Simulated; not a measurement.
# Gd4Sn2Se10, r2SCAN: a self-consistent calculation at fixed positions

Program: an electronic-structure code (development build), plane waves with its own PAW datasets. The cell is a known structure type with other elements put in, then strained and with its atoms displaced. It was generated, and needn't be a real material.

## Input

Lengths are in Å, energies in eV and positions fractional. Keys for the starting density, mixing and convergence are left out.

```yaml
crystal:
  lattice:
    - [8.110945, 0.069388, 0.038418]
    - [0.101305, 11.71986, -0.027581]
    - [0.018986, -0.009336, 4.042848]
  atoms:
    - { symbol: Gd, position: [0.494912, 0.173267, 0.477193], spin: 7.0 }
    - { symbol: Gd, position: [0.503571, 0.830009, 0.464238], spin: -7.0 }
    - { symbol: Gd, position: [0.001768, 0.330819, 0.548827], spin: -7.0 }
    - { symbol: Gd, position: [0.029197, 0.680611, 0.480336], spin: 7.0 }
    - { symbol: Sn, position: [0.963115, 0.006945, 0.99568] }
    - { symbol: Sn, position: [0.507983, 0.504451, 0.992662] }
    - { symbol: Se, position: [0.847892, 0.082844, 0.508354] }
    - { symbol: Se, position: [0.18332, 0.90166, 0.484648] }
    - { symbol: Se, position: [0.278163, 0.416758, 0.502504] }
    - { symbol: Se, position: [0.688339, 0.616552, 0.444187] }
    - { symbol: Se, position: [0.162774, 0.199533, 0.97423] }
    - { symbol: Se, position: [0.843607, 0.794473, 0.958785] }
    - { symbol: Se, position: [0.684193, 0.331326, 0.047202] }
    - { symbol: Se, position: [0.318648, 0.698023, 0.94682] }
    - { symbol: Se, position: [0.503427, 0.013357, 0.97659] }
    - { symbol: Se, position: [0.991298, 0.503371, 0.994359] }
kpoints:
  mp_grid: { grid: [3, 2, 5], shift: [0.5, 0.0, 0.0] }
magnetization:
  spin_polarized: true
scf:
  occupations: { method: fermi_dirac, width: 0.0634 }
hamiltonian:
  pseudopotentials: { kind: paw }
  xc: r2scan
basis:
  ecutwfc: 500
```

## Result

- Free energy: -104263.3213 eV per cell, -6516.4576 eV per atom (its zero depends on the PAW datasets)
- Energy extrapolated to zero smearing: -104263.3066 eV per cell
- Valence electrons: 260
- k-points at the start of the run: 16
- Spin: collinear

Electrons near each atom are the smooth valence density's integral over a sphere (radii in Å: Gd 1.40, Sn 1.40, Se 1.40). The spheres may overlap, only waves up to 11 Å⁻¹ are summed, and the values aren't ionic charges. The spin moments are the program's own, from other spheres that don't overlap.

| Atom | Electrons | Spin moment, μB |
|---|---|---|
| Gd 1 | 15.57 | 6.98 |
| Gd 2 | 15.62 | -6.97 |
| Gd 3 | 15.86 | -6.90 |
| Gd 4 | 15.69 | 6.97 |
| Sn 5 | 12.32 | 0.00 |
| Sn 6 | 12.12 | 0.00 |
| Se 7 | 15.36 | 0.00 |
| Se 8 | 15.11 | 0.00 |
| Se 9 | 15.15 | 0.00 |
| Se 10 | 15.11 | 0.01 |
| Se 11 | 15.14 | 0.01 |
| Se 12 | 15.15 | -0.01 |
| Se 13 | 15.15 | -0.01 |
| Se 14 | 15.10 | 0.01 |
| Se 15 | 15.23 | -0.01 |
| Se 16 | 15.20 | 0.01 |

Long-wave Fourier components of the smooth valence density, as its integral over the cell times exp(-iG·r), in electrons:

| h k l | d, Å | Re | Im |
|---|---|---|---|
| 0 1 0 | 11.719 | -1.79 | 4.48 |
| 1 0 0 | 8.110 | 9.83 | -1.30 |
| 1 1 0 | 6.723 | -6.22 | -0.30 |
| 1 -1 0 | 6.615 | -5.99 | 4.05 |
| 0 2 0 | 5.859 | -4.19 | -1.03 |
| 1 2 0 | 4.789 | 10.7 | 7.65 |
| 1 -2 0 | 4.711 | -14.0 | 2.44 |
| 2 0 0 | 4.055 | 32.9 | -1.74 |
| 0 0 1 | 4.043 | -5.48 | 1.78 |
| 0 3 0 | 3.906 | 6.78 | -15.2 |
| 2 1 0 | 3.853 | -4.78 | 8.29 |
| 0 1 -1 | 3.827 | -5.97 | -5.94 |
| 0 1 1 | 3.816 | -3.12 | -1.05 |
| 2 -1 0 | 3.812 | 24.2 | 15.6 |

This state isn't known to be the ground state.
